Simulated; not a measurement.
# Ge4, a composed functional: a self-consistent calculation at fixed positions

Program: an electronic-structure code (development build), plane waves with its own PAW datasets. The cell is disordered. It was generated, and needn't be a real material.

## Input

Lengths are in Å, energies in eV and positions fractional. Keys for the starting density, mixing and convergence are left out.

```yaml
crystal:
  lattice:
    - [3.516918, 0.380354, 0.196696]
    - [0.158669, 3.089787, -0.239293]
    - [0.517513, -0.198064, 4.33038]
  atoms:
    - { symbol: Ge, position: [0.096249, 0.717217, 0.670455] }
    - { symbol: Ge, position: [0.984429, 0.572933, 0.172066] }
    - { symbol: Ge, position: [0.46541, 0.964109, 0.014348] }
    - { symbol: Ge, position: [0.651327, 0.215885, 0.52605] }
kpoints:
  mp_grid: { grid: [5, 6, 4], shift: [0.5, 0.5, 0.0] }
magnetization:
  spin_polarized: false
scf:
  occupations: { method: fermi_dirac, width: 0.0212 }
  lower_state_search: "off"
hamiltonian:
  pseudopotentials: { kind: paw }
  xc: { exchange: { pbe: 0.17, b88: 0.83 }, correlation: lyp }
basis:
  ecutwfc: 420
```

## Result

- Free energy: -17201.8565 eV per cell, -4300.4641 eV per atom (its zero depends on the PAW datasets)
- Energy extrapolated to zero smearing: -17201.8542 eV per cell
- Valence electrons: 56
- k-points at the start of the run: 60
- Spin: not polarised

Electrons near each atom are the smooth valence density's integral over a sphere (radii in Å: Ge 1.40). The spheres may overlap, only waves up to 11 Å⁻¹ are summed, and the values aren't ionic charges.

| Atom | Electrons |
|---|---|
| Ge 1 | 14.20 |
| Ge 2 | 14.24 |
| Ge 3 | 14.04 |
| Ge 4 | 14.08 |

Long-wave Fourier components of the smooth valence density, as its integral over the cell times exp(-iG·r), in electrons:

| h k l | d, Å | Re | Im |
|---|---|---|---|
| 0 0 1 | 4.258 | 0.00 | 0.78 |
| 1 0 0 | 3.438 | 2.73 | 1.31 |
| 0 1 0 | 3.034 | 0.81 | 6.53 |
| 1 0 1 | 2.963 | 1.04 | -8.35 |
| 0 1 -1 | 2.660 | 6.57 | 3.32 |
| 1 1 0 | 2.505 | -6.77 | 13.8 |
| 1 0 -1 | 2.457 | -6.52 | -4.62 |
| 0 1 1 | 2.317 | 1.23 | 12.3 |
| 1 1 1 | 2.176 | -22.3 | -0.61 |
| 1 1 -1 | 2.142 | -11.9 | -21.6 |
| 0 0 2 | 2.129 | 6.39 | -16.8 |
| 1 -1 0 | 2.099 | -26.6 | -12.2 |
| 1 -1 1 | 2.067 | 0.46 | 3.98 |
| 1 0 2 | 1.986 | -19.5 | -2.53 |

This state isn't known to be the ground state.
